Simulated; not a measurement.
# Ti2Ge2Nd2, PBE +U: a self-consistent calculation at fixed positions

Program: an electronic-structure code (development build), plane waves with its own PAW datasets. The cell is a slab in vacuum. It was generated, and needn't be a real material.

## Input

Lengths are in Å, energies in eV and positions fractional. Keys for the starting density, mixing and convergence are left out.

```yaml
crystal:
  lattice:
    - [4.122288, 0.0, 0.0]
    - [-0.097833, 8.883663, 0.0]
    - [0.0, 0.0, 15.114004]
  atoms:
    - { symbol: Ti, position: [0.274588, 0.13036, 0.136537], spin: 1.0 }
    - { symbol: Ti, position: [0.732543, 0.018317, 0.01828], spin: 1.0 }
    - { symbol: Ge, position: [0.752461, 0.299151, 0.083479] }
    - { symbol: Ge, position: [0.262835, 0.837338, 0.074066] }
    - { symbol: Nd, position: [0.772749, 0.849497, 0.2192], spin: 3.0 }
    - { symbol: Nd, position: [0.261565, 0.500323, 0.175982], spin: 3.0 }
kpoints:
  mp_grid: { grid: [5, 2, 1], shift: [0.0, 0.0, 0.0] }
magnetization:
  spin_polarized: true
scf:
  occupations: { method: methfessel_paxton, width: 0.0171 }
hamiltonian:
  pseudopotentials: { kind: paw }
  xc: pbe
  hubbard:
    projectors: atomic
    sites:
      - { species: Nd, l: f, u: 8.28, j: 0.63 }
      - { species: Ti, l: d, u: 6.86, j: 0.68 }
basis:
  ecutwfc: 420
```

## Result

- Free energy: -28240.7801 eV per cell, -4706.7967 eV per atom (its zero depends on the PAW datasets)
- Energy extrapolated to zero smearing: -28240.7801 eV per cell
- Valence electrons: 80
- k-points at the start of the run: 6
- Spin: collinear
- Total spin moment of the cell: about 12.8 μB

Electrons near each atom are the smooth valence density's integral over a sphere (radii in Å: Ti 1.40, Ge 1.40, Nd 1.40). The spheres may overlap, only waves up to 11 Å⁻¹ are summed, and the values aren't ionic charges. The spin moments are the program's own, from other spheres that don't overlap.

| Atom | Electrons | Spin moment, μB |
|---|---|---|
| Ti 1 | 10.82 | 1.83 |
| Ti 2 | 10.79 | 1.94 |
| Ge 3 | 12.94 | -0.17 |
| Ge 4 | 12.94 | -0.16 |
| Nd 5 | 11.75 | 3.90 |
| Nd 6 | 11.70 | 3.86 |

Long-wave Fourier components of the smooth valence density, as the integral over the cell of the density times exp(-iG·r), in electrons:

| h k l | d, Å | Re | Im |
|---|---|---|---|
| 0 0 1 | 15.114 | 52.3 | -48.5 |
| 0 1 0 | 8.884 | 16.3 | -0.57 |
| 0 1 1 | 7.659 | 16.4 | -9.46 |
| 0 1 -1 | 7.659 | 11.9 | -1.12 |
| 0 0 2 | 7.557 | 4.98 | -49.7 |
| 0 1 2 | 5.756 | 5.41 | -12.8 |
| 0 1 -2 | 5.756 | 17.3 | -2.97 |
| 0 0 3 | 5.038 | -13.1 | -22.3 |
| 0 2 0 | 4.442 | -0.05 | 14.9 |
| 0 1 3 | 4.382 | -1.13 | -3.91 |
| 0 1 -3 | 4.382 | 22.4 | 8.15 |
| 0 2 1 | 4.262 | 8.67 | 9.80 |
| 0 2 -1 | 4.262 | -10.3 | 7.57 |
| 1 0 0 | 4.122 | -2.42 | 0.03 |

A later search on this cell and these settings reached a state 1.4 meV per atom lower, so the state above isn't the ground state. An open f shell has many self-consistent states, and a run often ends in a higher one.
